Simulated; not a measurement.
# Sm2O2, PBE +U: a self-consistent calculation at fixed positions

Program: an electronic-structure code (development build), plane waves with its own PAW datasets. The cell is a known structure type with other elements put in, at an estimated volume. It was generated, and needn't be a real material.

## Input

Lengths are in Å, energies in eV and positions fractional. Keys for the starting density, mixing and convergence are left out.

```yaml
crystal:
  lattice:
    - [2.5590104, 2.5590104, 0.0]
    - [-2.5590104, 2.5590104, 0.0]
    - [0.0, 0.0, 5.11802079]
  symmetry: { detect: false, time_reversal: true }
  atoms:
    - { symbol: Sm, position: [0.0, 0.0, 0.0], spin: 6.0 }
    - { symbol: Sm, position: [0.5, 0.5, 0.5], spin: 6.0 }
    - { symbol: O, position: [0.0, 0.0, 0.5] }
    - { symbol: O, position: [0.5, 0.5, 0.0] }
kpoints:
  mp_grid: { grid: [5, 5, 4], shift: [0.0, 0.0, 0.5] }
magnetization:
  spin_polarized: true
scf:
  occupations: { method: fermi_dirac, width: 0.0933 }
hamiltonian:
  pseudopotentials: { kind: paw }
  xc: pbe
  hubbard:
    projectors: all-electron-ortho-atomic
    sites: [{ species: Sm, l: f, u_eff: 4.16 }]
basis:
  ecutwfc: 420
```

## Result

- Free energy: -17628.8796 eV per cell, -4407.2199 eV per atom (its zero depends on the PAW datasets)
- Energy extrapolated to zero smearing: -17628.8588 eV per cell
- Valence electrons: 44
- k-points at the start of the run: 50
- Spin: collinear
- Total spin moment of the cell: about 12.0 μB

Electrons near each atom are the smooth valence density's integral over a sphere (radii in Å: Sm 1.40, O 0.95). The spheres may overlap, only waves up to 11 Å⁻¹ are summed, and the values aren't ionic charges. The spin moments are the program's own, from other spheres that don't overlap.

| Atom | Electrons | Spin moment, μB |
|---|---|---|
| Sm 1 | 13.89 | 5.68 |
| Sm 2 | 13.89 | 5.68 |
| O 3 | 5.63 | -0.08 |
| O 4 | 5.63 | -0.08 |

Long-wave Fourier components of the smooth valence density, as its integral over the cell times exp(-iG·r), in electrons:

| h k l | d, Å | Re | Im |
|---|---|---|---|
| 0 1 1 | 2.955 | 8.48 | 0.00 |
| 0 1 -1 | 2.955 | 8.48 | 0.00 |
| 1 0 1 | 2.955 | 8.47 | 0.00 |
| 1 0 -1 | 2.955 | 8.47 | 0.00 |
| 1 1 0 | 2.559 | 23.1 | 0.00 |
| 1 -1 0 | 2.559 | 23.1 | 0.00 |
| 0 0 2 | 2.559 | 23.1 | 0.00 |
| 0 2 0 | 1.810 | 13.7 | 0.00 |
| 2 0 0 | 1.810 | 13.7 | 0.00 |
| 1 1 2 | 1.810 | 13.7 | 0.00 |
| 1 1 -2 | 1.810 | 13.7 | 0.00 |
| 1 -1 2 | 1.810 | 13.7 | 0.00 |
| 1 -1 -2 | 1.810 | 13.7 | 0.00 |
| 2 0 1 | 1.706 | -0.07 | 0.00 |

This state isn't known to be the ground state. An open f shell has many self-consistent states, and a run often ends in a higher one.
